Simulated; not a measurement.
# Fe10Gd2, PBE: a self-consistent calculation at fixed positions

Program: an electronic-structure code (development build), plane waves with its own PAW datasets. The cell is strained, with displaced atoms. It was generated, and needn't be a real material.

## Input

Lengths are in Å, energies in eV and positions fractional. Keys for the starting density, mixing and convergence are left out.

```yaml
crystal:
  lattice:
    - [2.433293, 4.208406, 0.00176]
    - [-2.387063, 4.181714, 0.013805]
    - [-0.020124, 0.015015, 8.213699]
  atoms:
    - { symbol: Fe, position: [0.504414, 0.509834, 0.259553] }
    - { symbol: Fe, position: [0.486462, 0.5238, 0.749421] }
    - { symbol: Fe, position: [0.502952, 0.001756, 0.252879] }
    - { symbol: Fe, position: [0.487008, 0.005967, 0.759327] }
    - { symbol: Fe, position: [0.985768, 0.511724, 0.246318] }
    - { symbol: Fe, position: [0.005278, 0.494862, 0.748161] }
    - { symbol: Fe, position: [0.321765, 0.3478, 0.006154] }
    - { symbol: Fe, position: [0.356559, 0.320254, 0.513892] }
    - { symbol: Fe, position: [0.663211, 0.685702, 0.001748] }
    - { symbol: Fe, position: [0.663369, 0.660803, 0.494071] }
    - { symbol: Gd, position: [0.023868, 0.972326, 0.004461] }
    - { symbol: Gd, position: [0.00086, 0.995966, 0.491957] }
kpoints:
  mp_grid: { grid: [4, 4, 3], shift: [0.5, 0.5, 0.5] }
magnetization:
  spin_polarized: false
scf:
  occupations: { method: fermi_dirac }
  lower_state_search: "off"
hamiltonian:
  pseudopotentials: { kind: paw }
  xc: pbe
basis:
  ecutwfc: 420
```

## Result

- Free energy: -63452.7281 eV per cell, -5287.7273 eV per atom (its zero depends on the PAW datasets)
- Energy extrapolated to zero smearing: -63451.6795 eV per cell
- Valence electrons: 196
- k-points at the start of the run: 24
- Spin: not polarised

Electrons near each atom are the smooth valence density's integral over a sphere (radii in Å: Fe 1.40, Gd 1.40). The spheres may overlap, only waves up to 11 Å⁻¹ are summed, and the values aren't ionic charges.

| Atom | Electrons |
|---|---|
| Fe 1 | 16.09 |
| Fe 2 | 16.04 |
| Fe 3 | 16.09 |
| Fe 4 | 16.08 |
| Fe 5 | 16.06 |
| Fe 6 | 16.01 |
| Fe 7 | 15.98 |
| Fe 8 | 15.98 |
| Fe 9 | 16.02 |
| Fe 10 | 16.03 |
| Gd 11 | 16.06 |
| Gd 12 | 16.03 |

Long-wave Fourier components of the smooth valence density, as the integral over the cell of the density times exp(-iG·r), in electrons:

| h k l | d, Å | Re | Im |
|---|---|---|---|
| 0 0 1 | 8.214 | -0.10 | -1.29 |
| 1 0 0 | 4.199 | -28.1 | -2.57 |
| 1 1 0 | 4.195 | -26.2 | -1.00 |
| 0 1 0 | 4.160 | -25.7 | 5.97 |
| 0 0 2 | 4.107 | -0.30 | 0.56 |
| 1 0 -1 | 3.743 | -2.56 | -2.37 |
| 1 1 1 | 3.741 | -4.40 | 0.00 |
| 1 0 1 | 3.735 | 7.84 | -4.36 |
| 1 1 -1 | 3.730 | -3.02 | 1.72 |
| 0 1 1 | 3.720 | 2.65 | 2.99 |
| 0 1 -1 | 3.702 | -0.95 | 4.60 |
| 1 1 2 | 2.940 | 24.4 | 4.97 |
| 1 0 -2 | 2.940 | 22.2 | 1.57 |
| 1 0 2 | 2.933 | 16.5 | -2.48 |

This state isn't known to be the ground state. Spin polarisation was switched off, and a magnetic state may lie much lower.
